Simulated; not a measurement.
# I2NC5H3, PBE with spin-orbit coupling: a self-consistent calculation at fixed positions

Program: an electronic-structure code (development build), plane waves with its own PAW datasets. The cell comes from a database entry, at a slightly scaled volume.

## Input

Lengths are in Å, energies in eV and positions fractional. Keys for the starting density, mixing and convergence are left out.

```yaml
crystal:
  lattice:
    - [-3.439876, 0.0, 3.132487]
    - [3.439876, 0.0, 3.132487]
    - [0.0, 8.600323, 3.132487]
  atoms:
    - { symbol: I, position: [0.02609, 0.02609, 0.65822] }
    - { symbol: I, position: [0.68431, 0.68431, 0.34178] }
    - { symbol: "N", position: [0.7865, 0.7865, 0.0] }
    - { symbol: C, position: [0.7396, 0.7396, 0.8684] }
    - { symbol: C, position: [0.608, 0.608, 0.1316] }
    - { symbol: C, position: [0.5213, 0.5213, 0.858] }
    - { symbol: C, position: [0.3793, 0.3793, 0.142] }
    - { symbol: H, position: [0.493913, 0.493913, 0.747531] }
    - { symbol: H, position: [0.241444, 0.241444, 0.252469] }
    - { symbol: C, position: [0.342, 0.342, 0.0] }
    - { symbol: H, position: [0.169305, 0.169305, 0.0] }
kpoints:
  mp_grid: { grid: [4, 4, 2], shift: [0.0, 0.0, 0.5] }
magnetization:
  noncollinear: true
  spin_orbit: true
scf:
  occupations: { method: fermi_dirac }
hamiltonian:
  pseudopotentials: { kind: paw_fr }
  xc: pbe
basis:
  ecutwfc: 420
```

## Result

- Free energy: -16716.6080 eV per cell, -1519.6916 eV per atom (its zero depends on the PAW datasets)
- Energy extrapolated to zero smearing: -16716.6080 eV per cell
- Valence electrons: 62
- k-points at the start of the run: 10
- Spin: spinor wavefunctions, with every site's spin moment under 0.01 μB

Electrons near each atom are the smooth valence density's integral over a sphere (radii in Å: I 1.40, N 1.02, C 1.06, H 0.66). The spheres may overlap, only waves up to 11 Å⁻¹ are summed, and the values aren't ionic charges.

| Atom | Electrons |
|---|---|
| I 1 | 15.12 |
| I 2 | 15.12 |
| N 3 | 5.49 |
| C 4 | 4.61 |
| C 5 | 4.61 |
| C 6 | 4.68 |
| C 7 | 4.68 |
| H 8 | 0.87 |
| H 9 | 0.87 |
| C 10 | 4.67 |
| H 11 | 0.87 |

Long-wave Fourier components of the smooth valence density, as its integral over the cell times exp(-iG·r), in electrons:

| h k l | d, Å | Re | Im |
|---|---|---|---|
| 0 0 1 | 8.600 | 1.89 | 0.00 |
| 1 0 0 | 4.473 | -1.27 | 13.0 |
| 0 1 0 | 4.473 | -1.27 | 13.0 |
| 0 1 1 | 4.473 | -1.27 | 13.0 |
| 1 0 1 | 4.473 | -1.27 | 13.0 |
| 0 0 2 | 4.300 | -5.88 | 0.00 |
| 1 0 -1 | 3.603 | -15.8 | -15.7 |
| 0 1 2 | 3.603 | -15.8 | -15.7 |
| 0 1 -1 | 3.603 | -15.8 | -15.7 |
| 1 0 2 | 3.603 | -15.8 | -15.7 |
| 1 -1 0 | 3.440 | 41.0 | 0.00 |
| 1 -1 -1 | 3.194 | 1.51 | 0.00 |
| 1 -1 1 | 3.194 | 1.51 | 0.00 |
| 1 1 1 | 3.132 | -8.33 | 23.8 |

This state isn't known to be the ground state.
